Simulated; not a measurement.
# Ag2As4Ce2, a composed functional: a self-consistent calculation at fixed positions

Program: an electronic-structure code (development build), plane waves with its own PAW datasets. The cell is a crystal's, with a point defect. It was generated, and needn't be a real material.

## Input

Lengths are in Å, energies in eV and positions fractional. Keys for the starting density, mixing and convergence are left out.

```yaml
crystal:
  lattice:
    - [4.10507, 0.00862, -0.030309]
    - [0.00862, 4.125233, -0.026735]
    - [-0.078239, -0.069014, 10.709071]
  atoms:
    - { symbol: Ag, position: [0.760758, 0.25535, 0.998433] }
    - { symbol: As, position: [0.281213, 0.775147, 0.996731] }
    - { symbol: As, position: [0.234946, 0.23624, 0.177949] }
    - { symbol: As, position: [0.728385, 0.72706, 0.832068] }
    - { symbol: Ce, position: [0.284982, 0.254659, 0.74119] }
    - { symbol: Ce, position: [0.733166, 0.730918, 0.254851] }
    - { symbol: Ag, position: [0.742226, 0.244698, 0.499085] }
    - { symbol: As, position: [0.233333, 0.727898, 0.484601] }
kpoints:
  mp_grid: { grid: [5, 5, 2], shift: [0.0, 0.0, 0.0] }
magnetization:
  spin_polarized: false
scf:
  occupations: { method: gaussian, width: 0.0138 }
  lower_state_search: standard
hamiltonian:
  pseudopotentials: { kind: paw }
  xc: { exchange: r2scan, correlation: pbe }
basis:
  ecutwfc: 500
```

## Result

- Free energy: -47844.3651 eV per cell, -5980.5456 eV per atom (its zero depends on the PAW datasets)
- Energy extrapolated to zero smearing: -47844.3640 eV per cell
- Valence electrons: 122
- k-points at the start of the run: 26
- Spin: not polarised

Electrons near each atom are the smooth valence density's integral over a sphere (radii in Å: Ag 1.40, As 1.40, Ce 1.40). The spheres may overlap, only waves up to 11 Å⁻¹ are summed, and the values aren't ionic charges.

| Atom | Electrons |
|---|---|
| Ag 1 | 18.14 |
| As 2 | 14.03 |
| As 3 | 14.17 |
| As 4 | 14.24 |
| Ce 5 | 9.26 |
| Ce 6 | 9.27 |
| Ag 7 | 17.98 |
| As 8 | 13.93 |

Long-wave Fourier components of the smooth valence density, as its integral over the cell times exp(-iG·r), in electrons:

| h k l | d, Å | Re | Im |
|---|---|---|---|
| 0 0 1 | 10.707 | 12.5 | -1.48 |
| 0 0 2 | 5.354 | 27.1 | 4.07 |
| 0 1 0 | 4.125 | -1.53 | -6.64 |
| 1 0 0 | 4.105 | -3.55 | 6.56 |
| 0 1 -1 | 3.866 | 8.87 | 2.24 |
| 1 0 -1 | 3.852 | 6.86 | 4.22 |
| 0 1 1 | 3.833 | -4.74 | -0.97 |
| 1 0 1 | 3.814 | -10.9 | -2.32 |
| 0 0 3 | 3.569 | -20.4 | -0.16 |
| 0 1 -2 | 3.288 | 21.5 | -2.67 |
| 1 0 -2 | 3.281 | 17.2 | 8.78 |
| 0 1 2 | 3.247 | -18.9 | -7.06 |
| 1 0 2 | 3.235 | -14.9 | 5.22 |
| 1 1 0 | 2.916 | 16.0 | -5.77 |

This state isn't known to be the ground state.
